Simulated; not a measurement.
# Cs2Gd2Cd2Se6, a composed functional: a self-consistent calculation at fixed positions

Program: an electronic-structure code (development build), plane waves with its own PAW datasets. The cell is a slab in vacuum. It was generated, and needn't be a real material.

## Input

Lengths are in Å, energies in eV and positions fractional. Keys for the starting density, mixing and convergence are left out.

```yaml
crystal:
  lattice:
    - [4.259811, 0.0, 0.0]
    - [2.131155, 13.604918, 0.0]
    - [0.0, 0.0, 14.243149]
  atoms:
    - { symbol: Cs, position: [0.707813, 0.688613, 0.081871] }
    - { symbol: Cs, position: [0.027773, 0.014444, 0.319509] }
    - { symbol: Gd, position: [0.693368, 0.680342, 0.412351] }
    - { symbol: Gd, position: [0.84479, 0.35755, 0.197834] }
    - { symbol: Cd, position: [0.24882, 0.555066, 0.277498] }
    - { symbol: Cd, position: [0.395526, 0.166579, 0.127257] }
    - { symbol: Se, position: [0.143011, 0.744414, 0.282484] }
    - { symbol: Se, position: [0.42564, 0.235745, 0.29316] }
    - { symbol: Se, position: [0.552524, 0.959902, 0.091547] }
    - { symbol: Se, position: [0.282488, 0.473341, 0.105756] }
    - { symbol: Se, position: [0.758185, 0.487645, 0.357596] }
    - { symbol: Se, position: [0.890782, 0.22167, 0.039866] }
kpoints:
  mp_grid: { grid: [4, 2, 1], shift: [0.5, 0.5, 0.0] }
magnetization:
  spin_polarized: false
scf:
  occupations: { method: fermi_dirac, width: 0.0226 }
  lower_state_search: "off"
hamiltonian:
  pseudopotentials: { kind: paw }
  xc: { exchange: pbe, correlation: lyp }
basis:
  ecutwfc: 420
```

## Result

- Free energy: -79294.4127 eV per cell, -6607.8677 eV per atom (its zero depends on the PAW datasets)
- Energy extrapolated to zero smearing: -79294.3978 eV per cell
- Valence electrons: 190
- k-points at the start of the run: 4
- Spin: not polarised

Electrons near each atom are the smooth valence density's integral over a sphere (radii in Å: Cs 1.40, Gd 1.40, Cd 1.40, Se 1.40). The spheres may overlap, only waves up to 11 Å⁻¹ are summed, and the values aren't ionic charges.

| Atom | Electrons |
|---|---|
| Cs 1 | 6.68 |
| Cs 2 | 6.66 |
| Gd 3 | 15.89 |
| Gd 4 | 15.76 |
| Cd 5 | 18.93 |
| Cd 6 | 18.84 |
| Se 7 | 15.05 |
| Se 8 | 15.04 |
| Se 9 | 14.72 |
| Se 10 | 15.02 |
| Se 11 | 15.17 |
| Se 12 | 15.00 |

Long-wave Fourier components of the smooth valence density, as its integral over the cell times exp(-iG·r), in electrons:

| h k l | d, Å | Re | Im |
|---|---|---|---|
| 0 0 1 | 14.243 | 28.7 | -136 |
| 0 1 0 | 13.605 | -33.8 | -16.8 |
| 0 1 1 | 9.838 | 8.54 | -4.17 |
| 0 1 -1 | 9.838 | 30.0 | -65.5 |
| 0 0 2 | 7.122 | -31.2 | -15.2 |
| 0 2 0 | 6.803 | -8.24 | -24.6 |
| 0 1 2 | 6.309 | -12.9 | -19.7 |
| 0 1 -2 | 6.309 | 56.4 | 22.8 |
| 0 2 1 | 6.138 | -15.8 | 9.25 |
| 0 2 -1 | 6.138 | 12.2 | 4.30 |
| 0 2 2 | 4.919 | 11.2 | -6.83 |
| 0 2 -2 | 4.919 | -13.6 | -2.04 |
| 0 0 3 | 4.748 | 23.3 | -27.8 |
| 0 3 0 | 4.535 | -13.5 | 12.1 |

A later search on this cell and these settings reached a state 2.1 meV per atom lower, so the state above isn't the ground state.
